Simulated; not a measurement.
# Li2SnZn, a composed functional: a self-consistent calculation at fixed positions

Program: an electronic-structure code (development build), plane waves with its own PAW datasets. The cell is strained, with displaced atoms. It was generated, and needn't be a real material.

## Input

Lengths are in Å, energies in eV and positions fractional. Keys for the starting density, mixing and convergence are left out.

```yaml
crystal:
  lattice:
    - [0.001655, 3.331421, 3.325625]
    - [3.326054, -0.003173, 3.330453]
    - [3.32255, 3.332745, 0.000332]
  atoms:
    - { symbol: Li, position: [0.258292, 0.267698, 0.250365] }
    - { symbol: Li, position: [0.751492, 0.755564, 0.739623] }
    - { symbol: Sn, position: [0.994433, 0.001405, 0.023679] }
    - { symbol: Zn, position: [0.499953, 0.490419, 0.505122] }
kpoints:
  mp_grid: { grid: [5, 5, 5], shift: [0.0, 0.5, 0.5] }
magnetization:
  spin_polarized: false
scf:
  occupations: { method: fermi_dirac }
  lower_state_search: "off"
hamiltonian:
  pseudopotentials: { kind: paw }
  xc:
    exchange: { pbe: { weight: 1.0, kappa: 1.036, mu: 0.1986 } }
    correlation: pbe
basis:
  ecutwfc: 420
```

## Result

- Free energy: -9731.6344 eV per cell, -2432.9086 eV per atom (its zero depends on the PAW datasets)
- Energy extrapolated to zero smearing: -9731.6160 eV per cell
- Valence electrons: 32
- k-points at the start of the run: 63
- Spin: not polarised

Electrons near each atom are the smooth valence density's integral over a sphere (radii in Å: Li 1.40, Sn 1.40, Zn 1.40). The spheres may overlap, only waves up to 11 Å⁻¹ are summed, and the values aren't ionic charges.

| Atom | Electrons |
|---|---|
| Li 1 | 2.72 |
| Li 2 | 2.71 |
| Sn 3 | 12.19 |
| Zn 4 | 10.98 |

Long-wave Fourier components of the smooth valence density, as its integral over the cell times exp(-iG·r), in electrons:

| h k l | d, Å | Re | Im |
|---|---|---|---|
| 0 1 0 | 3.848 | 0.18 | -0.65 |
| 1 1 1 | 3.843 | 0.66 | -1.50 |
| 0 0 1 | 3.842 | 0.07 | -1.15 |
| 1 0 0 | 3.840 | 0.22 | 0.34 |
| 1 0 1 | 3.334 | 13.8 | -1.30 |
| 1 1 0 | 3.328 | 13.8 | 1.19 |
| 0 1 1 | 3.324 | 13.7 | -0.98 |
| 0 1 -1 | 2.357 | 16.6 | 1.22 |
| 1 -1 0 | 2.354 | 16.7 | -0.02 |
| 2 1 1 | 2.354 | 16.7 | -0.67 |
| 1 2 1 | 2.353 | 16.6 | -0.65 |
| 1 1 2 | 2.353 | 16.5 | -1.86 |
| 1 0 -1 | 2.350 | 16.6 | 1.19 |
| 1 -1 1 | 2.011 | -1.23 | 0.04 |

This state isn't known to be the ground state.
